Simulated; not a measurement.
# Rh4Te8, r2SCAN: a self-consistent calculation at fixed positions

Program: an electronic-structure code (development build), plane waves with its own PAW datasets. The cell matches entry 4124648 of the Crystallography Open Database, at 0.984 times its volume per atom.

## Input

Lengths are in Å, energies in eV and positions fractional. Keys for the starting density, mixing and convergence are left out.

```yaml
crystal:
  lattice:
    - [6.40729939, 0.0, 0.0]
    - [0.0, 6.40729939, 0.0]
    - [0.0, 0.0, 6.40729939]
  atoms:
    - { symbol: Rh, position: [0.0, 0.0, 0.0] }
    - { symbol: Rh, position: [0.5, 0.0, 0.5] }
    - { symbol: Rh, position: [0.5, 0.5, 0.0] }
    - { symbol: Rh, position: [0.0, 0.5, 0.5] }
    - { symbol: Te, position: [0.362, 0.362, 0.362] }
    - { symbol: Te, position: [0.138, 0.638, 0.862] }
    - { symbol: Te, position: [0.862, 0.138, 0.638] }
    - { symbol: Te, position: [0.638, 0.862, 0.138] }
    - { symbol: Te, position: [0.638, 0.638, 0.638] }
    - { symbol: Te, position: [0.862, 0.362, 0.138] }
    - { symbol: Te, position: [0.138, 0.862, 0.362] }
    - { symbol: Te, position: [0.362, 0.138, 0.862] }
kpoints:
  mp_grid: { grid: [3, 3, 3], shift: [0.0, 0.0, 0.0] }
magnetization:
  spin_polarized: false
scf:
  occupations: { method: fermi_dirac, width: 0.0339 }
  lower_state_search: "off"
hamiltonian:
  pseudopotentials: { kind: paw }
  xc: r2scan
basis:
  ecutwfc: 500
```

## Result

- Free energy: -81624.5772 eV per cell, -6802.0481 eV per atom (its zero depends on the PAW datasets)
- Energy extrapolated to zero smearing: -81624.5553 eV per cell
- Valence electrons: 196
- k-points at the start of the run: 4
- Spin: not polarised

Electrons near each atom are the smooth valence density's integral over a sphere (radii in Å: Rh 1.40, Te 1.40). The spheres may overlap, only waves up to 11 Å⁻¹ are summed, and the values aren't ionic charges.

| Atom | Electrons |
|---|---|
| Rh 1 | 16.50 |
| Rh 2 | 16.50 |
| Rh 3 | 16.50 |
| Rh 4 | 16.50 |
| Te 5 | 14.17 |
| Te 6 | 14.17 |
| Te 7 | 14.17 |
| Te 8 | 14.17 |
| Te 9 | 14.17 |
| Te 10 | 14.17 |
| Te 11 | 14.17 |
| Te 12 | 14.17 |

Long-wave Fourier components of the smooth valence density, as its integral over the cell times exp(-iG·r), in electrons:

| h k l | d, Å | Re | Im |
|---|---|---|---|
| 1 1 1 | 3.699 | 26.1 | 0.00 |
| 1 1 -1 | 3.699 | 26.1 | 0.00 |
| 1 -1 1 | 3.699 | 26.1 | 0.00 |
| 1 -1 -1 | 3.699 | 26.1 | 0.00 |
| 0 0 2 | 3.204 | 32.4 | 0.00 |
| 0 2 0 | 3.204 | 32.4 | 0.00 |
| 2 0 0 | 3.204 | 32.4 | 0.00 |
| 0 2 1 | 2.865 | 53.9 | 0.00 |
| 0 2 -1 | 2.865 | -53.9 | 0.00 |
| 1 0 2 | 2.865 | 53.9 | 0.00 |
| 1 0 -2 | 2.865 | -53.9 | 0.00 |
| 2 1 0 | 2.865 | 53.9 | 0.00 |
| 2 -1 0 | 2.865 | -53.9 | 0.00 |
| 1 1 2 | 2.616 | -32.0 | 0.00 |

This state isn't known to be the ground state.
